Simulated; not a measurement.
# IrCl2, a composed functional: a self-consistent calculation at fixed positions

Program: an electronic-structure code (development build), plane waves with its own PAW datasets. The system is an isolated atom, molecule or cluster in a periodic box.

## Input

Lengths are in Å, energies in eV and positions fractional. Keys for the starting density, mixing and convergence are left out.

```yaml
crystal:
  lattice:
    - [10.555891, 0.0, 0.0]
    - [0.0, 10.247646, 0.0]
    - [0.0, 0.0, 9.145522]
  atoms:
    - { symbol: Ir, position: [0.497769315, 0.504959347, 0.491684706] }
    - { symbol: Cl, position: [0.646940224, 0.363679687, 0.407506603] }
    - { symbol: Cl, position: [0.353059776, 0.636320313, 0.592493397] }
kpoints:
  mp_grid: { grid: [1, 1, 1], shift: [0.0, 0.0, 0.0] }
magnetization:
  spin_polarized: false
scf:
  occupations: { method: fermi_dirac }
  lower_state_search: "off"
hamiltonian:
  pseudopotentials: { kind: paw }
  xc: { exchange: r2scan, correlation: pbesol }
basis:
  ecutwfc: 500
```

## Result

- Free energy: -14132.0170 eV per cell, -4710.6723 eV per atom (its zero depends on the PAW datasets)
- Energy extrapolated to zero smearing: -14131.8746 eV per cell
- Valence electrons: 31
- k-points at the start of the run: 1
- Spin: not polarised

Electrons near each atom are the smooth valence density's integral over a sphere (radii in Å: Ir 1.40, Cl 1.28). The spheres may overlap, only waves up to 11 Å⁻¹ are summed, and the values aren't ionic charges.

| Atom | Electrons |
|---|---|
| Ir 1 | 15.59 |
| Cl 2 | 6.18 |
| Cl 3 | 6.20 |

Long-wave Fourier components of the smooth valence density, as its integral over the cell times exp(-iG·r), in electrons:

| h k l | d, Å | Re | Im |
|---|---|---|---|
| 1 0 0 | 10.556 | -24.1 | -0.21 |
| 0 1 0 | 10.248 | -24.7 | 0.49 |
| 0 0 1 | 9.146 | -26.7 | -0.83 |
| 1 1 0 | 7.353 | 27.7 | -0.26 |
| 1 -1 0 | 7.353 | 12.8 | 0.68 |
| 1 0 1 | 6.912 | 26.6 | 0.99 |
| 1 0 -1 | 6.912 | 16.0 | -0.58 |
| 0 1 1 | 6.823 | 16.7 | 0.33 |
| 0 1 -1 | 6.823 | 26.7 | -1.25 |
| 1 1 1 | 5.730 | -24.3 | -0.51 |
| 1 1 -1 | 5.730 | -23.5 | 1.00 |
| 1 -1 1 | 5.730 | -18.5 | -1.38 |
| 1 -1 -1 | 5.730 | -6.27 | 0.10 |
| 2 0 0 | 5.278 | 11.0 | 0.39 |

A later search on this cell and these settings reached a state 2.8 meV per atom lower, so the state above isn't the ground state.
